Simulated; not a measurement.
# Li4Cu2O4, a composed functional: a self-consistent calculation at fixed positions

Program: an electronic-structure code (development build), plane waves with its own PAW datasets. The cell is a slab in vacuum. It was generated, and needn't be a real material.

## Input

Lengths are in Å, energies in eV and positions fractional. Keys for the starting density, mixing and convergence are left out.

```yaml
crystal:
  lattice:
    - [5.305386, 0.0, 0.0]
    - [-1.248754, -3.42455, 0.0]
    - [0.0, 0.0, 16.935834]
  atoms:
    - { symbol: Li, position: [0.50551, 0.239927, 0.069579] }
    - { symbol: Li, position: [0.673995, 0.326427, 0.237249] }
    - { symbol: Li, position: [0.719992, 0.834657, 0.145383] }
    - { symbol: Li, position: [0.905734, 0.937639, 0.310179] }
    - { symbol: Cu, position: [0.028087, 0.498885, 0.024239] }
    - { symbol: Cu, position: [0.202888, 0.581179, 0.189856] }
    - { symbol: O, position: [0.357304, 0.677437, 0.084184] }
    - { symbol: O, position: [0.558005, 0.764622, 0.246532] }
    - { symbol: O, position: [0.852119, 0.428266, 0.130861] }
    - { symbol: O, position: [0.024994, 0.494326, 0.296774] }
kpoints:
  mp_grid: { grid: [4, 5, 1], shift: [0.5, 0.5, 0.0] }
magnetization:
  spin_polarized: false
scf:
  occupations: { method: methfessel_paxton, width: 0.0312 }
  lower_state_search: "off"
hamiltonian:
  pseudopotentials: { kind: paw }
  xc: { exchange: r2scan, correlation: pbe }
basis:
  ecutwfc: 500
```

## Result

- Free energy: -16356.2627 eV per cell, -1635.6263 eV per atom (its zero depends on the PAW datasets)
- Energy extrapolated to zero smearing: -16356.2627 eV per cell
- Valence electrons: 74
- k-points at the start of the run: 10
- Spin: not polarised

Electrons near each atom are the smooth valence density's integral over a sphere (radii in Å: Li 1.40, Cu 1.40, O 0.95). The spheres may overlap, only waves up to 11 Å⁻¹ are summed, and the values aren't ionic charges.

| Atom | Electrons |
|---|---|
| Li 1 | 3.29 |
| Li 2 | 3.81 |
| Li 3 | 3.92 |
| Li 4 | 3.31 |
| Cu 5 | 18.47 |
| Cu 6 | 18.73 |
| O 7 | 5.68 |
| O 8 | 5.63 |
| O 9 | 5.69 |
| O 10 | 5.57 |

Long-wave Fourier components of the smooth valence density, as its integral over the cell times exp(-iG·r), in electrons:

| h k l | d, Å | Re | Im |
|---|---|---|---|
| 0 0 1 | 16.936 | 36.7 | -48.7 |
| 0 0 2 | 8.468 | -7.88 | -29.3 |
| 0 0 3 | 5.645 | -0.49 | -0.24 |
| 1 0 0 | 4.984 | 19.8 | -12.2 |
| 1 0 1 | 4.782 | 4.62 | -15.1 |
| 1 0 -1 | 4.782 | 20.6 | -0.88 |
| 1 0 2 | 4.295 | 0.57 | -0.19 |
| 1 0 -2 | 4.295 | 17.6 | 3.32 |
| 0 0 4 | 4.234 | 13.7 | -4.24 |
| 1 0 3 | 3.736 | 14.2 | 2.47 |
| 1 0 -3 | 3.736 | 12.5 | 9.00 |
| 0 1 0 | 3.425 | -37.6 | 13.1 |
| 1 -1 0 | 3.422 | -33.9 | 19.3 |
| 0 0 5 | 3.387 | 11.4 | -10.5 |

This state isn't known to be the ground state.
